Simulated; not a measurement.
# F4Cl4Al4, a composed functional: a self-consistent calculation at fixed positions

Program: an electronic-structure code (development build), plane waves with its own PAW datasets. The cell is a known structure type with other elements put in, at an estimated volume. It was generated, and needn't be a real material.

## Input

Lengths are in Å, energies in eV and positions fractional. Keys for the starting density, mixing and convergence are left out.

```yaml
crystal:
  lattice:
    - [5.682068, 0.0, 0.0]
    - [0.0, 4.048682, 0.0]
    - [0.0, 0.0, 9.401476]
  atoms:
    - { symbol: F, position: [0.4027, 0.25, 0.5195] }
    - { symbol: F, position: [0.0973, 0.75, 0.0195] }
    - { symbol: F, position: [0.9027, 0.25, 0.9805] }
    - { symbol: F, position: [0.5973, 0.75, 0.4805] }
    - { symbol: Cl, position: [0.3947, 0.25, 0.8638] }
    - { symbol: Cl, position: [0.1053, 0.75, 0.3638] }
    - { symbol: Cl, position: [0.8947, 0.25, 0.6362] }
    - { symbol: Cl, position: [0.6053, 0.75, 0.1362] }
    - { symbol: Al, position: [0.2122, 0.25, 0.0861] }
    - { symbol: Al, position: [0.2878, 0.75, 0.5861] }
    - { symbol: Al, position: [0.7122, 0.25, 0.4139] }
    - { symbol: Al, position: [0.7878, 0.75, 0.9139] }
kpoints:
  mp_grid: { grid: [3, 5, 2], shift: [0.0, 0.0, 0.5] }
magnetization:
  spin_polarized: false
scf:
  occupations: { method: fermi_dirac, width: 0.1258 }
  lower_state_search: "off"
hamiltonian:
  pseudopotentials: { kind: paw }
  xc:
    exchange: { pbe: { weight: 1.0, kappa: 1.007, mu: 0.1425 } }
    correlation: pbe
basis:
  ecutwfc: 420
```

## Result

- Free energy: -9568.1546 eV per cell, -797.3462 eV per atom (its zero depends on the PAW datasets)
- Energy extrapolated to zero smearing: -9567.9478 eV per cell
- Valence electrons: 68
- k-points at the start of the run: 6
- Spin: not polarised

Electrons near each atom are the smooth valence density's integral over a sphere (radii in Å: F 0.96, Cl 1.28, Al 1.40). The spheres may overlap, only waves up to 11 Å⁻¹ are summed, and the values aren't ionic charges.

| Atom | Electrons |
|---|---|
| F 1 | 6.70 |
| F 2 | 6.70 |
| F 3 | 6.70 |
| F 4 | 6.70 |
| Cl 5 | 6.19 |
| Cl 6 | 6.19 |
| Cl 7 | 6.19 |
| Cl 8 | 6.19 |
| Al 9 | 1.85 |
| Al 10 | 1.85 |
| Al 11 | 1.85 |
| Al 12 | 1.85 |

Long-wave Fourier components of the smooth valence density, as its integral over the cell times exp(-iG·r), in electrons:

| h k l | d, Å | Re | Im |
|---|---|---|---|
| 1 0 1 | 4.863 | 10.6 | 0.00 |
| 1 0 -1 | 4.863 | 10.6 | 0.00 |
| 0 0 2 | 4.701 | 24.1 | 0.00 |
| 0 1 1 | 3.719 | 14.6 | 0.00 |
| 0 1 -1 | 3.719 | -14.6 | 0.00 |
| 1 0 2 | 3.622 | 4.87 | 0.00 |
| 1 0 -2 | 3.622 | -4.87 | 0.00 |
| 1 1 1 | 3.111 | 5.20 | 0.00 |
| 1 1 -1 | 3.111 | 5.20 | 0.00 |
| 1 -1 1 | 3.111 | -5.20 | 0.00 |
| 1 -1 -1 | 3.111 | -5.20 | 0.00 |
| 2 0 0 | 2.841 | 9.16 | 0.00 |
| 1 0 3 | 2.744 | 23.8 | 0.00 |
| 1 0 -3 | 2.744 | 23.8 | 0.00 |

This state isn't known to be the ground state.
